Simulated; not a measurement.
# Tl4Pd2Sr2Zn, r2SCAN: a self-consistent calculation at fixed positions

Program: an electronic-structure code (development build), plane waves with its own PAW datasets. The cell is a crystal's, with a point defect. It was generated, and needn't be a real material.

## Input

Lengths are in Å, energies in eV and positions fractional. Keys for the starting density, mixing and convergence are left out.

```yaml
crystal:
  lattice:
    - [4.639899, -0.01874, 0.000349]
    - [2.34289, -5.713103, -0.070835]
    - [-0.000633, -0.105121, -8.637366]
  atoms:
    - { symbol: Tl, position: [0.161866, 0.707728, 0.466201] }
    - { symbol: Tl, position: [0.89554, 0.299544, 0.945254] }
    - { symbol: Tl, position: [0.837401, 0.277048, 0.549716] }
    - { symbol: Tl, position: [0.153533, 0.692723, 0.048854] }
    - { symbol: Pd, position: [0.317067, 0.406185, 0.729454] }
    - { symbol: Pd, position: [0.791594, 0.527355, 0.251336] }
    - { symbol: Sr, position: [0.42965, 0.193404, 0.242434] }
    - { symbol: Sr, position: [0.52888, 0.934506, 0.736332] }
    - { symbol: Zn, position: [0.716214, 0.727623, 0.467216] }
kpoints:
  mp_grid: { grid: [4, 3, 2], shift: [0.5, 0.5, 0.5] }
magnetization:
  spin_polarized: false
scf:
  occupations: { method: fermi_dirac }
  lower_state_search: "off"
hamiltonian:
  pseudopotentials: { kind: paw }
  xc: r2scan
basis:
  ecutwfc: 500
```

## Result

- Free energy: -70241.0859 eV per cell, -7804.5651 eV per atom (its zero depends on the PAW datasets)
- Energy extrapolated to zero smearing: -70241.0125 eV per cell
- Valence electrons: 120
- k-points at the start of the run: 12
- Spin: not polarised

Electrons near each atom are the smooth valence density's integral over a sphere (radii in Å: Tl 1.40, Pd 1.40, Sr 1.40, Zn 1.40). The spheres may overlap, only waves up to 11 Å⁻¹ are summed, and the values aren't ionic charges.

| Atom | Electrons |
|---|---|
| Tl 1 | 11.77 |
| Tl 2 | 11.31 |
| Tl 3 | 11.42 |
| Tl 4 | 11.28 |
| Pd 5 | 17.29 |
| Pd 6 | 17.45 |
| Sr 7 | 8.05 |
| Sr 8 | 8.13 |
| Zn 9 | 12.40 |

Long-wave Fourier components of the smooth valence density, as its integral over the cell times exp(-iG·r), in electrons:

| h k l | d, Å | Re | Im |
|---|---|---|---|
| 0 0 1 | 8.635 | -14.3 | -0.92 |
| 0 1 0 | 5.702 | -32.4 | -0.09 |
| 0 1 1 | 4.813 | 15.4 | -2.77 |
| 0 1 -1 | 4.705 | -14.1 | -16.2 |
| 0 0 2 | 4.318 | -1.22 | -2.31 |
| 1 1 0 | 4.310 | -6.78 | 0.31 |
| 1 0 0 | 4.286 | 6.13 | 6.91 |
| 1 1 1 | 3.870 | -8.28 | 4.27 |
| 1 0 -1 | 3.854 | -11.0 | -1.49 |
| 1 1 -1 | 3.842 | 18.1 | -3.79 |
| 1 0 1 | 3.824 | 21.6 | -17.5 |
| 0 1 2 | 3.484 | 4.11 | 17.9 |
| 0 1 -2 | 3.402 | 12.4 | 15.6 |
| 1 1 2 | 3.064 | 28.6 | -8.52 |

This state isn't known to be the ground state.
